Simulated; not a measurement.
# Bi2O2Br2LiGa2Pd, PBE: a self-consistent calculation at fixed positions

Program: an electronic-structure code (development build), plane waves with its own PAW datasets. The cell is a stack of two films. It was generated, and needn't be a real material.

## Input

Lengths are in Å, energies in eV and positions fractional. Keys for the starting density, mixing and convergence are left out.

```yaml
crystal:
  lattice:
    - [7.012389, -0.013069, 0.372174]
    - [-0.007567, 4.244126, -0.031361]
    - [0.330781, -0.048141, 6.38427]
  atoms:
    - { symbol: Bi, position: [0.17425, 0.128977, 0.508557] }
    - { symbol: Bi, position: [0.878766, 0.633994, 0.171501] }
    - { symbol: O, position: [0.02592, 0.116246, 0.171659] }
    - { symbol: O, position: [0.030446, 0.643666, 0.51057] }
    - { symbol: Br, position: [0.667801, 0.163305, 0.506366] }
    - { symbol: Br, position: [0.373426, 0.630605, 0.17809] }
    - { symbol: Li, position: [0.554505, 0.042685, 0.825449] }
    - { symbol: Ga, position: [0.806187, 0.546032, 0.843484] }
    - { symbol: Ga, position: [0.312627, 0.548357, 0.838073] }
    - { symbol: Pd, position: [0.053935, 0.068772, 0.836171] }
kpoints:
  mp_grid: { grid: [3, 4, 3], shift: [0.0, 0.5, 0.0] }
magnetization:
  spin_polarized: false
scf:
  occupations: { method: fermi_dirac }
  lower_state_search: "off"
hamiltonian:
  pseudopotentials: { kind: paw }
  xc: pbe
basis:
  ecutwfc: 420
```

## Result

- Free energy: -46233.1655 eV per cell, -4623.3165 eV per atom (its zero depends on the PAW datasets)
- Energy extrapolated to zero smearing: -46233.1110 eV per cell
- Valence electrons: 103
- k-points at the start of the run: 18
- Spin: not polarised

Electrons near each atom are the smooth valence density's integral over a sphere (radii in Å: Bi 1.40, O 0.95, Br 1.40, Li 1.40, Ga 1.40, Pd 1.40). The spheres may overlap, only waves up to 11 Å⁻¹ are summed, and the values aren't ionic charges.

| Atom | Electrons |
|---|---|
| Bi 1 | 13.05 |
| Bi 2 | 12.87 |
| O 3 | 5.58 |
| O 4 | 5.54 |
| Br 5 | 6.12 |
| Br 6 | 6.18 |
| Li 7 | 2.95 |
| Ga 8 | 12.24 |
| Ga 9 | 12.06 |
| Pd 10 | 17.74 |

Long-wave Fourier components of the smooth valence density, as its integral over the cell times exp(-iG·r), in electrons:

| h k l | d, Å | Re | Im |
|---|---|---|---|
| 1 0 0 | 6.984 | 32.2 | -8.08 |
| 0 0 1 | 6.357 | 9.24 | 16.0 |
| 1 0 1 | 4.967 | 10.1 | 8.27 |
| 1 0 -1 | 4.474 | -3.71 | 4.78 |
| 0 1 0 | 4.244 | -4.90 | -0.18 |
| 1 -1 0 | 3.631 | 17.3 | -7.29 |
| 1 1 0 | 3.623 | 2.31 | -12.8 |
| 0 1 -1 | 3.554 | -16.9 | 8.22 |
| 0 1 1 | 3.506 | -4.60 | 9.55 |
| 2 0 0 | 3.492 | -0.44 | 2.61 |
| 1 -1 1 | 3.248 | 2.87 | 9.88 |
| 1 1 1 | 3.206 | 9.81 | 3.41 |
| 2 0 1 | 3.205 | 9.10 | 12.1 |
| 0 0 2 | 3.179 | -7.82 | 14.2 |

This state isn't known to be the ground state.
